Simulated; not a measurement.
# Ge4La4, a composed functional: a self-consistent calculation at fixed positions

Program: an electronic-structure code (development build), plane waves with its own PAW datasets. The cell is strained, with displaced atoms. It was generated, and needn't be a real material.

## Input

Lengths are in Å, energies in eV and positions fractional. Keys for the starting density, mixing and convergence are left out.

```yaml
crystal:
  lattice:
    - [4.620093, 0.192216, 0.041451]
    - [2.019846, -6.851449, -0.069864]
    - [-0.061326, -0.088773, -6.73611]
  atoms:
    - { symbol: Ge, position: [0.411291, 0.187198, 0.431401] }
    - { symbol: Ge, position: [0.576963, 0.849065, 0.918282] }
    - { symbol: Ge, position: [0.592488, 0.819076, 0.551389] }
    - { symbol: Ge, position: [0.401389, 0.201918, 0.082337] }
    - { symbol: La, position: [0.07566, 0.888444, 0.263741] }
    - { symbol: La, position: [0.956957, 0.101832, 0.78558] }
    - { symbol: La, position: [0.210448, 0.543149, 0.741126] }
    - { symbol: La, position: [0.741717, 0.458317, 0.271771] }
kpoints:
  mp_grid: { grid: [4, 3, 3], shift: [0.5, 0.5, 0.5] }
magnetization:
  spin_polarized: false
scf:
  occupations: { method: cold, width: 0.1883 }
  lower_state_search: "off"
hamiltonian:
  pseudopotentials: { kind: paw }
  xc: { exchange: r2scan, correlation: pbe }
basis:
  ecutwfc: 500
```

## Result

- Free energy: -42271.8743 eV per cell, -5283.9843 eV per atom (its zero depends on the PAW datasets)
- Energy extrapolated to zero smearing: -42271.8735 eV per cell
- Valence electrons: 100
- k-points at the start of the run: 18
- Spin: not polarised

Electrons near each atom are the smooth valence density's integral over a sphere (radii in Å: Ge 1.40, La 1.40). The spheres may overlap, only waves up to 11 Å⁻¹ are summed, and the values aren't ionic charges.

| Atom | Electrons |
|---|---|
| Ge 1 | 13.13 |
| Ge 2 | 13.08 |
| Ge 3 | 13.11 |
| Ge 4 | 13.13 |
| La 5 | 8.25 |
| La 6 | 8.26 |
| La 7 | 8.16 |
| La 8 | 8.21 |

Long-wave Fourier components of the smooth valence density, as its integral over the cell times exp(-iG·r), in electrons:

| h k l | d, Å | Re | Im |
|---|---|---|---|
| 0 1 0 | 6.928 | 18.6 | -1.54 |
| 0 0 1 | 6.734 | -2.01 | -1.46 |
| 0 1 1 | 4.890 | -11.2 | -1.46 |
| 0 1 -1 | 4.769 | 15.9 | -4.37 |
| 1 0 0 | 4.485 | -25.9 | -2.17 |
| 1 1 0 | 4.268 | -24.2 | 1.79 |
| 1 0 -1 | 3.775 | 4.75 | -3.99 |
| 1 0 1 | 3.692 | -1.57 | 1.11 |
| 1 1 -1 | 3.617 | -1.57 | 2.52 |
| 1 1 1 | 3.592 | 4.00 | -0.50 |
| 0 2 0 | 3.464 | -15.6 | 4.69 |
| 1 -1 0 | 3.406 | 6.63 | -0.77 |
| 0 0 2 | 3.367 | 7.84 | 5.29 |
| 1 2 0 | 3.135 | 6.66 | -1.44 |

This state isn't known to be the ground state.
